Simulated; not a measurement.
# Mo2Ir6, PBE: a self-consistent calculation at fixed positions

Program: an electronic-structure code (development build), plane waves with its own PAW datasets. The cell is a known structure type with other elements put in, then strained and with its atoms displaced. It was generated, and needn't be a real material.

## Input

Lengths are in Å, energies in eV and positions fractional. Keys for the starting density, mixing and convergence are left out.

```yaml
crystal:
  lattice:
    - [5.496361, -0.018855, 0.019501]
    - [-2.76451, 4.813363, 0.004557]
    - [0.01565, 0.013258, 4.436283]
  atoms:
    - { symbol: Mo, position: [0.309796, 0.725307, 0.23439] }
    - { symbol: Mo, position: [0.631058, 0.33367, 0.7034] }
    - { symbol: Ir, position: [0.833318, 0.68246, 0.267129] }
    - { symbol: Ir, position: [0.162204, 0.827835, 0.748544] }
    - { symbol: Ir, position: [0.300681, 0.171091, 0.244614] }
    - { symbol: Ir, position: [0.100154, 0.264903, 0.671806] }
    - { symbol: Ir, position: [0.795368, 0.120286, 0.295646] }
    - { symbol: Ir, position: [0.686776, 0.836072, 0.675601] }
kpoints:
  mp_grid: { grid: [4, 4, 4], shift: [0.0, 0.0, 0.0] }
magnetization:
  spin_polarized: false
scf:
  occupations: { method: fermi_dirac }
  lower_state_search: "off"
hamiltonian:
  pseudopotentials: { kind: paw }
  xc: pbe
basis:
  ecutwfc: 420
```

## Result

- Free energy: -81518.2527 eV per cell, -10189.7816 eV per atom (its zero depends on the PAW datasets)
- Energy extrapolated to zero smearing: -81518.1505 eV per cell
- Valence electrons: 130
- k-points at the start of the run: 36
- Spin: not polarised

Electrons near each atom are the smooth valence density's integral over a sphere (radii in Å: Mo 1.40, Ir 1.40). The spheres may overlap, only waves up to 11 Å⁻¹ are summed, and the values aren't ionic charges.

| Atom | Electrons |
|---|---|
| Mo 1 | 13.07 |
| Mo 2 | 12.92 |
| Ir 3 | 16.54 |
| Ir 4 | 16.37 |
| Ir 5 | 16.43 |
| Ir 6 | 16.74 |
| Ir 7 | 17.00 |
| Ir 8 | 16.95 |

Long-wave Fourier components of the smooth valence density, as its integral over the cell times exp(-iG·r), in electrons:

| h k l | d, Å | Re | Im |
|---|---|---|---|
| 0 1 0 | 4.804 | 15.7 | 2.57 |
| 1 -1 0 | 4.785 | 6.62 | -2.82 |
| 1 0 0 | 4.757 | 7.80 | 2.70 |
| 0 0 1 | 4.436 | -18.9 | -2.72 |
| 0 1 1 | 3.269 | -2.40 | 2.58 |
| 1 0 1 | 3.259 | -1.25 | -5.92 |
| 1 -1 1 | 3.258 | -6.47 | -6.46 |
| 0 1 -1 | 3.249 | -2.66 | 6.32 |
| 1 -1 -1 | 3.248 | -2.33 | -8.46 |
| 1 0 -1 | 3.230 | -3.66 | -10.5 |
| 1 -2 0 | 2.775 | -5.76 | 14.3 |
| 1 1 0 | 2.759 | -2.45 | -1.07 |
| 2 -1 0 | 2.748 | -5.91 | 8.29 |
| 0 2 0 | 2.402 | -32.5 | -1.91 |

This state isn't known to be the ground state.
